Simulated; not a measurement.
# O2SeSm2, PBE: a self-consistent calculation at fixed positions

Program: an electronic-structure code (development build), plane waves with its own PAW datasets. The cell matches entry 2310834 of the Crystallography Open Database, at 1.041 times its volume per atom.

## Input

Lengths are in Å, energies in eV and positions fractional. Keys for the starting density, mixing and convergence are left out.

```yaml
crystal:
  lattice:
    - [3.96857034, 0.0, 0.0]
    - [-1.98428517, 3.43688731, 0.0]
    - [0.0, 0.0, 7.00479015]
  atoms:
    - { symbol: O, position: [0.3333, 0.6667, 0.62] }
    - { symbol: O, position: [0.6667, 0.3333, 0.38] }
    - { symbol: Se, position: [0.0, 0.0, 0.0] }
    - { symbol: Sm, position: [0.3333, 0.6667, 0.29] }
    - { symbol: Sm, position: [0.6667, 0.3333, 0.71] }
kpoints:
  mp_grid: { grid: [5, 5, 3], shift: [0.0, 0.0, 0.0] }
magnetization:
  spin_polarized: true
scf:
  occupations: { method: gaussian, width: 0.0381 }
hamiltonian:
  pseudopotentials: { kind: paw }
  xc: pbe
basis:
  ecutwfc: 420
```

## Result

- Free energy: -23101.4971 eV per cell, -4620.2994 eV per atom (its zero depends on the PAW datasets)
- Energy extrapolated to zero smearing: -23101.4933 eV per cell
- Valence electrons: 60
- k-points at the start of the run: 24
- Spin: collinear
- Total spin moment of the cell: about 10.0 μB

Electrons near each atom are the smooth valence density's integral over a sphere (radii in Å: O 0.95, Se 1.40, Sm 1.40). The spheres may overlap, only waves up to 11 Å⁻¹ are summed, and the values aren't ionic charges. The spin moments are the program's own, from other spheres that don't overlap.

| Atom | Electrons | Spin moment, μB |
|---|---|---|
| O 1 | 5.66 | -0.12 |
| O 2 | 5.66 | -0.12 |
| Se 3 | 15.08 | -0.22 |
| Sm 4 | 13.73 | 5.01 |
| Sm 5 | 13.73 | 5.01 |

Long-wave Fourier components of the smooth valence density, as its integral over the cell times exp(-iG·r), in electrons:

| h k l | d, Å | Re | Im |
|---|---|---|---|
| 0 0 1 | 7.005 | -0.45 | 0.00 |
| 0 0 2 | 3.502 | -4.75 | 0.00 |
| 0 1 0 | 3.437 | -2.89 | 0.00 |
| 1 0 0 | 3.437 | -2.89 | 0.00 |
| 1 -1 0 | 3.437 | -2.91 | 0.00 |
| 0 1 1 | 3.086 | 26.2 | 0.00 |
| 0 1 -1 | 3.086 | 7.34 | 0.00 |
| 1 0 1 | 3.086 | 7.34 | 0.00 |
| 1 0 -1 | 3.086 | 26.2 | 0.00 |
| 1 -1 1 | 3.086 | 26.2 | 0.00 |
| 1 -1 -1 | 3.086 | 7.35 | 0.00 |
| 0 1 2 | 2.453 | 16.1 | 0.00 |
| 0 1 -2 | 2.453 | 14.4 | 0.00 |
| 1 0 2 | 2.453 | 14.4 | 0.00 |

This state isn't known to be the ground state. An open f shell has many self-consistent states, and a run often ends in a higher one.
